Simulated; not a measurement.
# Mn2F4, PBE +U: a self-consistent calculation at fixed positions

Program: an electronic-structure code (development build), plane waves with its own PAW datasets. The cell is strained, with displaced atoms. It was generated, and needn't be a real material.

## Input

Lengths are in Å, energies in eV and positions fractional. Keys for the starting density, mixing and convergence are left out.

```yaml
crystal:
  lattice:
    - [4.822423, 0.036452, -0.06782]
    - [0.036452, 4.867177, -0.018071]
    - [-0.046069, -0.012275, 3.315585]
  atoms:
    - { symbol: Mn, position: [0.001731, 0.003933, 0.011738], spin: 4.5, spin_axis: [1.0, 0.0, 0.0] }
    - { symbol: Mn, position: [0.509052, 0.487336, 0.513128], spin: 4.5, spin_axis: [-0.5, 0.86602, 0.0] }
    - { symbol: F, position: [0.297036, 0.322641, 0.004279] }
    - { symbol: F, position: [0.197982, 0.794441, 0.501899] }
    - { symbol: F, position: [0.698719, 0.701968, 0.002841] }
    - { symbol: F, position: [0.796882, 0.192474, 0.47373] }
kpoints:
  mp_grid: { grid: [4, 4, 5], shift: [0.5, 0.5, 0.0] }
magnetization:
  noncollinear: true
  spin_orbit: false
scf:
  occupations: { method: fermi_dirac }
hamiltonian:
  pseudopotentials: { kind: paw }
  xc: pbe
  hubbard:
    projectors: all-electron-ortho-atomic
    sites: [{ species: Mn, l: d, u_eff: 3.88 }]
basis:
  ecutwfc: 420
```

## Result

- Free energy: -11032.9705 eV per cell, -1838.8284 eV per atom (its zero depends on the PAW datasets)
- Energy extrapolated to zero smearing: -11032.9705 eV per cell
- Valence electrons: 58
- k-points at the start of the run: 80
- Spin: spinor wavefunctions
- Total spin moment of the cell: about (0.0, 0.0, 0.0) μB

Electrons near each atom are the smooth valence density's integral over a sphere (radii in Å: Mn 1.40, F 0.96). The spheres may overlap, only waves up to 11 Å⁻¹ are summed, and the values aren't ionic charges. The spin moments are the program's own, under a smooth weight round each atom that overlaps its neighbours', so an atom can show some of a neighbour's spin and they needn't add up to the total.

| Atom | Electrons | Spin moment (x, y, z), μB |
|---|---|---|
| Mn 1 | 14.07 | 3.76, -2.16, 0.00 |
| Mn 2 | 14.18 | -3.76, 2.15, 0.00 |
| F 3 | 6.75 | -0.13, 0.07, 0.00 |
| F 4 | 6.74 | 0.09, -0.05, 0.00 |
| F 5 | 6.74 | -0.07, 0.04, 0.00 |
| F 6 | 6.77 | 0.05, -0.03, 0.00 |

Eigenvalues of the Hubbard occupation matrices (spin and orbital together):

- Mn 1 3d: 0.02 0.02 0.03 0.07 0.07 0.99 0.99 1.00 1.00 1.00
- Mn 2 3d: 0.02 0.02 0.03 0.07 0.08 0.99 1.00 1.00 1.00 1.00

Long-wave Fourier components of the smooth valence density, as its integral over the cell times exp(-iG·r), in electrons:

| h k l | d, Å | Re | Im |
|---|---|---|---|
| 0 1 0 | 4.867 | -0.69 | -0.73 |
| 1 0 0 | 4.821 | 0.03 | 0.57 |
| 1 1 0 | 3.451 | 24.7 | 1.11 |
| 1 -1 0 | 3.400 | 24.0 | -0.06 |
| 0 0 1 | 3.314 | 0.08 | -1.05 |
| 1 0 -1 | 2.768 | 12.4 | 1.01 |
| 0 1 -1 | 2.749 | 13.2 | 2.36 |
| 0 1 1 | 2.731 | 11.4 | -1.09 |
| 1 0 1 | 2.696 | 13.8 | -2.35 |
| 0 2 0 | 2.433 | 3.41 | 1.43 |
| 1 1 -1 | 2.421 | -17.0 | -0.10 |
| 2 0 0 | 2.410 | 2.41 | -1.67 |
| 1 -1 -1 | 2.391 | 16.5 | 1.60 |
| 1 1 1 | 2.361 | -16.5 | -1.06 |

This state isn't known to be the ground state.
